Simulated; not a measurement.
# O2Na5NiS, PBE: a self-consistent calculation at fixed positions

Program: an electronic-structure code (development build), plane waves with its own PAW datasets. The cell is a known structure type with other elements put in, at an estimated volume. It was generated, and needn't be a real material.

## Input

Lengths are in Å, energies in eV and positions fractional. Keys for the starting density, mixing and convergence are left out.

```yaml
crystal:
  lattice:
    - [4.58974168, 0.0, 0.0]
    - [0.0, 4.58974168, 0.0]
    - [0.0, 0.0, 8.26345156]
  atoms:
    - { symbol: O, position: [0.0, 0.0, 0.2198], spin: 0.0 }
    - { symbol: O, position: [0.0, 0.0, 0.7802], spin: 0.0 }
    - { symbol: Na, position: [0.5, 0.0, 0.2622], spin: 0.0 }
    - { symbol: Na, position: [0.0, 0.5, 0.2622], spin: 0.0 }
    - { symbol: Na, position: [0.5, 0.0, 0.7378], spin: 0.0 }
    - { symbol: Na, position: [0.0, 0.5, 0.7378], spin: 0.0 }
    - { symbol: Ni, position: [0.0, 0.0, 0.0], spin: 2.0 }
    - { symbol: Na, position: [0.0, 0.0, 0.5], spin: 0.0 }
    - { symbol: S, position: [0.5, 0.5, 0.5], spin: 0.0 }
kpoints:
  mp_grid: { grid: [4, 4, 2], shift: [0.0, 0.0, 0.5] }
magnetization:
  spin_polarized: true
scf:
  occupations: { method: fermi_dirac }
hamiltonian:
  pseudopotentials: { kind: paw }
  xc: pbe
basis:
  ecutwfc: 420
```

## Result

- Free energy: -15313.4760 eV per cell, -1701.4973 eV per atom (its zero depends on the PAW datasets)
- Energy extrapolated to zero smearing: -15313.4069 eV per cell
- Valence electrons: 81
- k-points at the start of the run: 6
- Spin: collinear
- Total spin moment of the cell: about 1.0 μB

Electrons near each atom are the smooth valence density's integral over a sphere (radii in Å: O 0.95, Na 1.40, Ni 1.38, S 1.32). The spheres may overlap, only waves up to 11 Å⁻¹ are summed, and the values aren't ionic charges. The spin moments are the program's own, from other spheres that don't overlap.

| Atom | Electrons | Spin moment, μB |
|---|---|---|
| O 1 | 5.64 | 0.09 |
| O 2 | 5.64 | 0.09 |
| Na 3 | 8.37 | 0.00 |
| Na 4 | 8.37 | 0.00 |
| Na 5 | 8.37 | 0.00 |
| Na 6 | 8.37 | 0.00 |
| Ni 7 | 17.99 | 0.78 |
| Na 8 | 8.36 | 0.00 |
| S 9 | 5.26 | 0.00 |

Long-wave Fourier components of the smooth valence density, as its integral over the cell times exp(-iG·r), in electrons:

| h k l | d, Å | Re | Im |
|---|---|---|---|
| 0 0 1 | 8.264 | 2.85 | 0.00 |
| 0 1 0 | 4.590 | 30.0 | 0.00 |
| 1 0 0 | 4.590 | 30.0 | 0.00 |
| 0 0 2 | 4.132 | -12.4 | 0.00 |
| 0 1 1 | 4.012 | 13.8 | 0.00 |
| 0 1 -1 | 4.012 | 13.8 | 0.00 |
| 1 0 1 | 4.012 | 13.8 | 0.00 |
| 1 0 -1 | 4.012 | 13.8 | 0.00 |
| 1 1 0 | 3.245 | 5.97 | 0.00 |
| 1 -1 0 | 3.245 | 5.97 | 0.00 |
| 0 1 2 | 3.071 | 8.95 | 0.00 |
| 0 1 -2 | 3.071 | 8.95 | 0.00 |
| 1 0 2 | 3.071 | 8.95 | 0.00 |
| 1 0 -2 | 3.071 | 8.95 | 0.00 |

This state isn't known to be the ground state.
